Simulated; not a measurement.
# O6La2V2, PBE +U: a self-consistent calculation at fixed positions

Program: an electronic-structure code (development build), plane waves with its own PAW datasets. The cell matches entry 4124856 of the Crystallography Open Database, at 1.045 times its volume per atom.

## Input

Lengths are in Å, energies in eV and positions fractional. Keys for the starting density, mixing and convergence are left out.

```yaml
crystal:
  lattice:
    - [3.96756, 3.96756, 0.0]
    - [0.0, 3.96756, 3.96756]
    - [3.96756, 0.0, 3.96756]
  atoms:
    - { symbol: O, position: [0.0, 0.5, 0.5] }
    - { symbol: O, position: [0.5, 0.0, 0.0] }
    - { symbol: O, position: [0.0, 0.5, 0.0] }
    - { symbol: O, position: [0.5, 0.0, 0.5] }
    - { symbol: O, position: [0.0, 0.0, 0.5] }
    - { symbol: O, position: [0.5, 0.5, 0.0] }
    - { symbol: La, position: [0.0, 0.0, 0.0] }
    - { symbol: La, position: [0.5, 0.5, 0.5] }
    - { symbol: V, position: [0.25, 0.25, 0.25], spin: 2.0 }
    - { symbol: V, position: [0.75, 0.75, 0.75], spin: 2.0 }
kpoints:
  mp_grid: { grid: [4, 4, 4], shift: [0.0, 0.0, 0.0] }
magnetization:
  spin_polarized: true
scf:
  occupations: { method: gaussian, width: 0.0185 }
hamiltonian:
  pseudopotentials: { kind: paw }
  xc: pbe
  hubbard:
    projectors: atomic
    sites: [{ species: V, l: d, u_eff: 5.28 }]
    double_counting: amf
basis:
  ecutwfc: 420
```

## Result

- Free energy: -21746.0320 eV per cell, -2174.6032 eV per atom (its zero depends on the PAW datasets)
- Energy extrapolated to zero smearing: -21746.0320 eV per cell
- Valence electrons: 84
- k-points at the start of the run: 36 (the crystal's symmetry wasn't imposed)
- Spin: collinear
- Total spin moment of the cell: about 0.0 μB

Electrons near each atom are the smooth valence density's integral over a sphere (radii in Å: O 0.95, La 1.40, V 1.40). The spheres may overlap, only waves up to 11 Å⁻¹ are summed, and the values aren't ionic charges. The spin moments are the program's own, from other spheres that don't overlap.

| Atom | Electrons | Spin moment, μB |
|---|---|---|
| O 1 | 5.72 | 0.00 |
| O 2 | 5.72 | 0.00 |
| O 3 | 5.72 | 0.00 |
| O 4 | 5.72 | 0.00 |
| O 5 | 5.72 | 0.00 |
| O 6 | 5.72 | 0.00 |
| La 7 | 8.06 | 0.00 |
| La 8 | 8.06 | 0.00 |
| V 9 | 13.06 | -0.01 |
| V 10 | 13.06 | 0.01 |

Long-wave Fourier components of the smooth valence density, as the integral over the cell of the density times exp(-iG·r), in electrons:

| h k l | d, Å | Re | Im |
|---|---|---|---|
| 0 0 1 | 4.581 | 0.00 | 0.02 |
| 0 1 0 | 4.581 | 0.00 | -0.02 |
| 0 1 1 | 3.968 | -18.1 | 0.00 |
| 1 0 1 | 3.968 | -18.2 | 0.00 |
| 1 1 0 | 3.968 | -18.2 | 0.00 |
| 0 1 -1 | 2.805 | 14.3 | 0.00 |
| 1 0 -1 | 2.805 | 14.2 | 0.00 |
| 1 1 2 | 2.805 | 14.2 | 0.00 |
| 1 2 1 | 2.805 | 14.2 | 0.00 |
| 1 -1 0 | 2.805 | 14.2 | 0.00 |
| 2 1 1 | 2.805 | 14.1 | 0.00 |
| 0 1 2 | 2.393 | 0.00 | -0.13 |
| 0 2 1 | 2.393 | 0.00 | 0.12 |
| 1 0 2 | 2.393 | 0.00 | -0.07 |

This state isn't known to be the ground state.
